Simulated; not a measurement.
# La4Ge2As4, PBE: a self-consistent calculation at fixed positions

Program: an electronic-structure code (development build), plane waves with its own PAW datasets. The cell is a known structure type with other elements put in, at an estimated volume. It was generated, and needn't be a real material.

## Input

Lengths are in Å, energies in eV and positions fractional. Keys for the starting density, mixing and convergence are left out.

```yaml
crystal:
  lattice:
    - [0.0, 0.0, 6.451467]
    - [6.493287, -3.463644, 3.225733]
    - [6.493287, 3.463644, -3.225733]
  atoms:
    - { symbol: La, position: [0.3417, 0.0125, 0.6959] }
    - { symbol: La, position: [0.6583, 0.9875, 0.3041] }
    - { symbol: La, position: [0.1583, 0.6959, 0.0125] }
    - { symbol: La, position: [0.8417, 0.3041, 0.9875] }
    - { symbol: Ge, position: [0.25, 0.5, 0.5] }
    - { symbol: Ge, position: [0.75, 0.5, 0.5] }
    - { symbol: As, position: [0.3189, 0.7838, 0.4216] }
    - { symbol: As, position: [0.6811, 0.2162, 0.5784] }
    - { symbol: As, position: [0.1811, 0.4216, 0.7838] }
    - { symbol: As, position: [0.8189, 0.5784, 0.2162] }
kpoints:
  mp_grid: { grid: [4, 3, 3], shift: [0.0, 0.5, 0.5] }
magnetization:
  spin_polarized: false
scf:
  occupations: { method: fermi_dirac }
  lower_state_search: "off"
hamiltonian:
  pseudopotentials: { kind: paw }
  xc: pbe
basis:
  ecutwfc: 420
```

## Result

- Free energy: -53020.0172 eV per cell, -5302.0017 eV per atom (its zero depends on the PAW datasets)
- Energy extrapolated to zero smearing: -53019.8517 eV per cell
- Valence electrons: 132
- k-points at the start of the run: 14
- Spin: not polarised

Electrons near each atom are the smooth valence density's integral over a sphere (radii in Å: La 1.40, Ge 1.40, As 1.40). The spheres may overlap, only waves up to 11 Å⁻¹ are summed, and the values aren't ionic charges.

| Atom | Electrons |
|---|---|
| La 1 | 8.13 |
| La 2 | 8.13 |
| La 3 | 8.13 |
| La 4 | 8.13 |
| Ge 5 | 13.21 |
| Ge 6 | 13.21 |
| As 7 | 14.14 |
| As 8 | 14.14 |
| As 9 | 14.14 |
| As 10 | 14.14 |

Long-wave Fourier components of the smooth valence density, as its integral over the cell times exp(-iG·r), in electrons:

| h k l | d, Å | Re | Im |
|---|---|---|---|
| 0 1 1 | 6.493 | 31.6 | 0.00 |
| 0 0 1 | 6.112 | -32.1 | 0.00 |
| 0 1 0 | 6.112 | -32.1 | 0.00 |
| 1 0 -2 | 3.818 | -22.3 | 0.00 |
| 1 1 1 | 3.818 | -22.3 | 0.00 |
| 1 2 0 | 3.818 | 22.3 | 0.00 |
| 1 -1 -1 | 3.818 | 22.3 | 0.00 |
| 0 1 2 | 3.671 | -25.1 | 0.00 |
| 0 2 1 | 3.671 | -25.1 | 0.00 |
| 0 1 -1 | 3.464 | -15.7 | 0.00 |
| 0 2 2 | 3.247 | -31.2 | 0.00 |
| 2 1 -1 | 3.226 | 39.8 | 0.00 |
| 0 0 2 | 3.056 | 13.9 | 0.00 |
| 0 2 0 | 3.056 | 13.9 | 0.00 |

This state isn't known to be the ground state.
